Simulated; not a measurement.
# H8Na6, a composed functional: a self-consistent calculation at fixed positions

Program: an electronic-structure code (development build), plane waves with its own PAW datasets. The cell is a known structure type with other elements put in, at an estimated volume. It was generated, and needn't be a real material.

## Input

Lengths are in Å, energies in eV and positions fractional. Keys for the starting density, mixing and convergence are left out.

```yaml
crystal:
  lattice:
    - [-5.850596, 0.0, 2.422811]
    - [0.0, 0.0, 4.845622]
    - [0.0, 7.184127, 2.422811]
  atoms:
    - { symbol: H, position: [0.3066, 0.4442, 0.8478] }
    - { symbol: H, position: [0.6934, 0.5986, 0.1522] }
    - { symbol: H, position: [0.1934, 0.0008, 0.3478] }
    - { symbol: H, position: [0.8066, 0.542, 0.6522] }
    - { symbol: H, position: [0.8436, 0.8223, 0.0048] }
    - { symbol: H, position: [0.1564, 0.6707, 0.9952] }
    - { symbol: H, position: [0.6564, 0.9159, 0.5048] }
    - { symbol: H, position: [0.3436, 0.0771, 0.4952] }
    - { symbol: Na, position: [0.50936, 0.16984, 0.16252] }
    - { symbol: Na, position: [0.49064, 0.84172, 0.83748] }
    - { symbol: Na, position: [0.99064, 0.9292, 0.66252] }
    - { symbol: Na, position: [0.00936, 0.58236, 0.33748] }
    - { symbol: Na, position: [0.0, 0.25, 0.0] }
    - { symbol: Na, position: [0.5, 0.5, 0.5] }
kpoints:
  mp_grid: { grid: [3, 4, 3], shift: [0.0, 0.0, 0.5] }
magnetization:
  spin_polarized: false
scf:
  occupations: { method: gaussian, width: 0.1349 }
  lower_state_search: "off"
hamiltonian:
  pseudopotentials: { kind: paw }
  xc: { exchange: pbe, correlation: lyp }
basis:
  ecutwfc: 420
```

## Result

- Free energy: -9047.4699 eV per cell, -646.2479 eV per atom (its zero depends on the PAW datasets)
- Energy extrapolated to zero smearing: -9047.4490 eV per cell
- Valence electrons: 62
- k-points at the start of the run: 19
- Spin: not polarised

Electrons near each atom are the smooth valence density's integral over a sphere (radii in Å: H 0.66, Na 1.40). The spheres may overlap, only waves up to 11 Å⁻¹ are summed, and the values aren't ionic charges.

| Atom | Electrons |
|---|---|
| H 1 | 0.59 |
| H 2 | 0.59 |
| H 3 | 0.59 |
| H 4 | 0.59 |
| H 5 | 0.57 |
| H 6 | 0.57 |
| H 7 | 0.57 |
| H 8 | 0.57 |
| Na 9 | 8.21 |
| Na 10 | 8.21 |
| Na 11 | 8.21 |
| Na 12 | 8.21 |
| Na 13 | 8.22 |
| Na 14 | 8.22 |

Long-wave Fourier components of the smooth valence density, as its integral over the cell times exp(-iG·r), in electrons:

| h k l | d, Å | Re | Im |
|---|---|---|---|
| 1 0 1 | 4.537 | 0.64 | 0.00 |
| 1 0 -1 | 4.537 | 0.64 | 0.00 |
| 0 1 0 | 4.274 | 0.41 | 1.16 |
| 0 1 1 | 4.274 | -1.16 | 0.41 |
| 1 1 0 | 4.274 | -1.16 | 0.41 |
| 1 1 1 | 4.274 | 0.41 | 1.15 |
| 0 0 2 | 3.592 | 3.36 | 0.00 |
| 0 1 2 | 3.271 | -18.1 | -17.3 |
| 0 1 -1 | 3.271 | 17.3 | -18.1 |
| 1 1 2 | 3.271 | 17.3 | -18.1 |
| 1 1 -1 | 3.271 | -18.1 | -17.3 |
| 1 0 2 | 3.061 | 4.19 | 0.00 |
| 1 0 -2 | 3.061 | -4.19 | 0.00 |
| 1 -1 0 | 2.973 | 0.56 | -0.57 |

This state isn't known to be the ground state.
